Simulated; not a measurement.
# F14Br2, revPBE: a self-consistent calculation at fixed positions

Program: an electronic-structure code (development build), plane waves with its own PAW datasets. The cell is a known structure type with other elements put in, then strained and with its atoms displaced. It was generated, and needn't be a real material.

## Input

Lengths are in Å, energies in eV and positions fractional. Keys for the starting density, mixing and convergence are left out.

```yaml
crystal:
  lattice:
    - [-8.570762, 0.063444, -0.016568]
    - [0.038014, -4.339555, 2.928984]
    - [-0.026374, 4.370165, 2.973204]
  atoms:
    - { symbol: F, position: [0.928042, 0.15161, 0.344228] }
    - { symbol: F, position: [0.072843, 0.331794, 0.155472] }
    - { symbol: F, position: [0.567967, 0.658605, 0.855522] }
    - { symbol: F, position: [0.436617, 0.846057, 0.670798] }
    - { symbol: Br, position: [0.007941, 0.001825, 0.003609] }
    - { symbol: Br, position: [0.493781, 0.505774, 0.486611] }
    - { symbol: F, position: [0.160553, 0.924005, 0.166562] }
    - { symbol: F, position: [0.835567, 0.162933, 0.920756] }
    - { symbol: F, position: [0.344729, 0.406273, 0.642173] }
    - { symbol: F, position: [0.661568, 0.66261, 0.423651] }
    - { symbol: F, position: [0.999395, 0.297817, 0.301548] }
    - { symbol: F, position: [0.497146, 0.795805, 0.803734] }
    - { symbol: F, position: [0.886207, 0.921417, 0.254174] }
    - { symbol: F, position: [0.111737, 0.267869, 0.954996] }
    - { symbol: F, position: [0.617768, 0.435756, 0.770225] }
    - { symbol: F, position: [0.388491, 0.739485, 0.426932] }
kpoints:
  mp_grid: { grid: [2, 4, 4], shift: [0.0, 0.5, 0.0] }
magnetization:
  spin_polarized: false
scf:
  occupations: { method: fermi_dirac }
  lower_state_search: "off"
hamiltonian:
  pseudopotentials: { kind: paw }
  xc: revpbe
basis:
  ecutwfc: 420
```

## Result

- Free energy: -16755.6401 eV per cell, -1047.2275 eV per atom (its zero depends on the PAW datasets)
- Energy extrapolated to zero smearing: -16755.4824 eV per cell
- Valence electrons: 112
- k-points at the start of the run: 16
- Spin: not polarised

Electrons near each atom are the smooth valence density's integral over a sphere (radii in Å: F 0.96, Br 1.40). The spheres may overlap, only waves up to 11 Å⁻¹ are summed, and the values aren't ionic charges.

| Atom | Electrons |
|---|---|
| F 1 | 9.15 |
| F 2 | 9.99 |
| F 3 | 9.10 |
| F 4 | 9.34 |
| Br 5 | 9.95 |
| Br 6 | 9.77 |
| F 7 | 6.83 |
| F 8 | 6.74 |
| F 9 | 6.84 |
| F 10 | 6.80 |
| F 11 | 9.86 |
| F 12 | 10.18 |
| F 13 | 7.58 |
| F 14 | 8.32 |
| F 15 | 7.53 |
| F 16 | 7.44 |

Long-wave Fourier components of the smooth valence density, as its integral over the cell times exp(-iG·r), in electrons:

| h k l | d, Å | Re | Im |
|---|---|---|---|
| 1 0 0 | 8.570 | -0.37 | 0.12 |
| 0 0 1 | 4.909 | 1.14 | -1.97 |
| 0 1 0 | 4.862 | -0.33 | 0.06 |
| 0 1 -1 | 4.354 | 20.7 | -0.23 |
| 2 0 0 | 4.285 | 28.4 | 0.14 |
| 1 0 1 | 4.269 | 20.0 | -36.6 |
| 1 0 -1 | 4.251 | 22.5 | 37.4 |
| 1 -1 0 | 4.250 | 23.2 | 36.9 |
| 1 1 0 | 4.208 | 21.7 | -36.6 |
| 1 -1 1 | 3.905 | 2.37 | -2.53 |
| 1 1 -1 | 3.859 | -2.27 | -1.47 |
| 2 0 1 | 3.236 | 1.97 | -17.3 |
| 2 -1 0 | 3.233 | 2.06 | 14.0 |
| 2 0 -1 | 3.220 | -1.03 | -17.6 |

This state isn't known to be the ground state.
